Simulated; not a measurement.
# O15In8Ag8, revPBE: a self-consistent calculation at fixed positions

Program: an electronic-structure code (development build), plane waves with its own PAW datasets. The cell is a crystal's, with a point defect. It was generated, and needn't be a real material.

## Input

Lengths are in Å, energies in eV and positions fractional. Keys for the starting density, mixing and convergence are left out.

```yaml
crystal:
  lattice:
    - [5.051845, 2.959249, 0.010964]
    - [-3.346729, 5.881834, 0.007576]
    - [0.013583, 0.024402, 12.828865]
  atoms:
    - { symbol: O, position: [0.169464, 0.239731, 0.084149] }
    - { symbol: O, position: [0.169283, 0.750357, 0.084316] }
    - { symbol: O, position: [0.664336, 0.995264, 0.095655] }
    - { symbol: O, position: [0.665047, 0.493878, 0.084314] }
    - { symbol: O, position: [0.34386, 0.496292, 0.585039] }
    - { symbol: O, position: [0.327698, 0.995543, 0.581858] }
    - { symbol: O, position: [0.855129, 0.243179, 0.587278] }
    - { symbol: O, position: [0.843307, 0.75007, 0.590148] }
    - { symbol: O, position: [0.181284, 0.253662, 0.415163] }
    - { symbol: O, position: [0.153235, 0.749485, 0.417004] }
    - { symbol: O, position: [0.679789, 0.997178, 0.415994] }
    - { symbol: O, position: [0.654729, 0.490142, 0.407471] }
    - { symbol: O, position: [0.326483, 0.498349, 0.912979] }
    - { symbol: O, position: [0.851375, 0.234307, 0.916152] }
    - { symbol: O, position: [0.847661, 0.747327, 0.914521] }
    - { symbol: In, position: [0.997366, 0.00684, 0.996242] }
    - { symbol: In, position: [0.000651, 0.498254, 0.002423] }
    - { symbol: In, position: [0.502389, 0.753322, 0.003178] }
    - { symbol: In, position: [0.495006, 0.253034, 0.002954] }
    - { symbol: In, position: [0.997837, 0.999655, 0.505878] }
    - { symbol: In, position: [0.001372, 0.501662, 0.50242] }
    - { symbol: In, position: [0.504314, 0.760242, 0.504013] }
    - { symbol: In, position: [0.487456, 0.25294, 0.499887] }
    - { symbol: Ag, position: [0.158348, 0.248751, 0.252749] }
    - { symbol: Ag, position: [0.173999, 0.737721, 0.245548] }
    - { symbol: Ag, position: [0.670741, 0.999976, 0.251319] }
    - { symbol: Ag, position: [0.667623, 0.503935, 0.252245] }
    - { symbol: Ag, position: [0.307365, 0.495549, 0.748595] }
    - { symbol: Ag, position: [0.339919, 0.005827, 0.744313] }
    - { symbol: Ag, position: [0.831644, 0.263258, 0.749778] }
    - { symbol: Ag, position: [0.844212, 0.756986, 0.754648] }
kpoints:
  mp_grid: { grid: [3, 3, 2], shift: [0.5, 0.0, 0.0] }
magnetization:
  spin_polarized: false
scf:
  occupations: { method: fermi_dirac }
  lower_state_search: "off"
hamiltonian:
  pseudopotentials: { kind: paw }
  xc: revpbe
total_charge: -1
basis:
  ecutwfc: 420
```

## Result

- Free energy: -114112.9566 eV per cell, -3681.0631 eV per atom (its zero depends on the PAW datasets)
- Energy extrapolated to zero smearing: -114112.9065 eV per cell
- Valence electrons: 347
- k-points at the start of the run: 10
- Spin: not polarised

Electrons near each atom are the smooth valence density's integral over a sphere (radii in Å: O 0.95, In 1.40, Ag 1.40). The spheres may overlap, only waves up to 11 Å⁻¹ are summed, and the values aren't ionic charges.

| Atom | Electrons |
|---|---|
| O 1 | 5.64 |
| O 2 | 5.64 |
| O 3 | 5.64 |
| O 4 | 5.65 |
| O 5 | 5.65 |
| O 6 | 5.69 |
| O 7 | 5.65 |
| O 8 | 5.65 |
| O 9 | 5.66 |
| O 10 | 5.62 |
| O 11 | 5.64 |
| O 12 | 5.63 |
| O 13 | 5.62 |
| O 14 | 5.66 |
| O 15 | 5.65 |
| In 16 | 11.54 |
| In 17 | 11.49 |
| In 18 | 11.41 |
| In 19 | 11.44 |
| In 20 | 11.60 |
| In 21 | 11.46 |
| In 22 | 11.46 |
| In 23 | 11.55 |
| Ag 24 | 18.03 |
| Ag 25 | 18.03 |
| Ag 26 | 18.14 |
| Ag 27 | 18.13 |
| Ag 28 | 18.05 |
| Ag 29 | 17.96 |
| Ag 30 | 18.04 |
| Ag 31 | 18.09 |

Long-wave Fourier components of the smooth valence density, as its integral over the cell times exp(-iG·r), in electrons:

| h k l | d, Å | Re | Im |
|---|---|---|---|
| 0 0 1 | 12.829 | -5.69 | -2.67 |
| 0 1 0 | 6.767 | -6.07 | -1.47 |
| 0 0 2 | 6.414 | -8.13 | -7.61 |
| 0 1 1 | 5.991 | -4.56 | -0.97 |
| 0 1 -1 | 5.980 | -6.25 | 2.38 |
| 1 0 0 | 5.854 | 7.74 | 1.85 |
| 1 0 1 | 5.333 | 3.47 | 10.7 |
| 1 0 -1 | 5.319 | 3.29 | -1.01 |
| 0 1 2 | 4.660 | 1.47 | -6.13 |
| 0 1 -2 | 4.650 | -1.13 | 6.03 |
| 1 1 0 | 4.455 | -1.61 | 7.79 |
| 1 -1 0 | 4.400 | 2.23 | 7.36 |
| 1 0 2 | 4.332 | -6.79 | 4.24 |
| 1 0 -2 | 4.316 | 5.75 | -3.15 |

This state isn't known to be the ground state.
